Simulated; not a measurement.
# H4Cl4, a composed functional: a self-consistent calculation at fixed positions

Program: an electronic-structure code (development build), plane waves with its own PAW datasets. The cell is strained, with displaced atoms. It was generated, and needn't be a real material.

## Input

Lengths are in Å, energies in eV and positions fractional. Keys for the starting density, mixing and convergence are left out.

```yaml
crystal:
  lattice:
    - [-2.733703, 2.623033, 5.413093]
    - [2.70772, -2.796522, 5.486847]
    - [2.84263, 2.831696, -0.049868]
  atoms:
    - { symbol: H, position: [0.998007, 0.992438, 0.971207] }
    - { symbol: H, position: [0.989353, 0.505561, 0.50421] }
    - { symbol: H, position: [0.496828, 0.986701, 0.485338] }
    - { symbol: H, position: [0.499587, 0.486509, 0.029142] }
    - { symbol: Cl, position: [0.249183, 0.251891, 0.010068] }
    - { symbol: Cl, position: [0.243669, 0.752441, 0.48705] }
    - { symbol: Cl, position: [0.753359, 0.24794, 0.473363] }
    - { symbol: Cl, position: [0.739455, 0.762515, 0.003338] }
kpoints:
  mp_grid: { grid: [3, 3, 5], shift: [0.0, 0.0, 0.0] }
magnetization:
  spin_polarized: false
scf:
  occupations: { method: cold, width: 0.1869 }
  lower_state_search: "off"
hamiltonian:
  pseudopotentials: { kind: paw }
  xc: { exchange: { pbe: 0.75, b88: 0.25 }, correlation: lyp }
basis:
  ecutwfc: 420
```

## Result

- Free energy: -4380.9119 eV per cell, -547.6140 eV per atom (its zero depends on the PAW datasets)
- Energy extrapolated to zero smearing: -4380.9519 eV per cell
- Valence electrons: 32
- k-points at the start of the run: 23
- Spin: not polarised

Electrons near each atom are the smooth valence density's integral over a sphere (radii in Å: H 0.66, Cl 1.28). The spheres may overlap, only waves up to 11 Å⁻¹ are summed, and the values aren't ionic charges.

| Atom | Electrons |
|---|---|
| H 1 | 0.31 |
| H 2 | 0.32 |
| H 3 | 0.32 |
| H 4 | 0.32 |
| Cl 5 | 5.92 |
| Cl 6 | 5.92 |
| Cl 7 | 5.92 |
| Cl 8 | 5.92 |

Long-wave Fourier components of the smooth valence density, as its integral over the cell times exp(-iG·r), in electrons:

| h k l | d, Å | Re | Im |
|---|---|---|---|
| 0 1 0 | 6.334 | 0.56 | 0.04 |
| 1 0 0 | 6.221 | 0.00 | 0.02 |
| 1 1 0 | 5.448 | 0.00 | 0.21 |
| 0 0 1 | 4.011 | 0.06 | -1.63 |
| 1 -1 0 | 3.839 | -0.04 | 0.54 |
| 0 1 -1 | 3.406 | 0.70 | -0.22 |
| 1 0 -1 | 3.399 | -0.66 | -0.17 |
| 0 1 1 | 3.372 | -0.36 | -0.03 |
| 1 0 1 | 3.344 | -0.31 | 0.22 |
| 1 2 0 | 3.308 | -0.29 | -0.10 |
| 1 1 -1 | 3.270 | -13.4 | 0.78 |
| 2 1 0 | 3.259 | 0.58 | 0.02 |
| 1 1 1 | 3.192 | -13.0 | -0.42 |
| 0 2 0 | 3.167 | -12.9 | 0.91 |

This state isn't known to be the ground state.
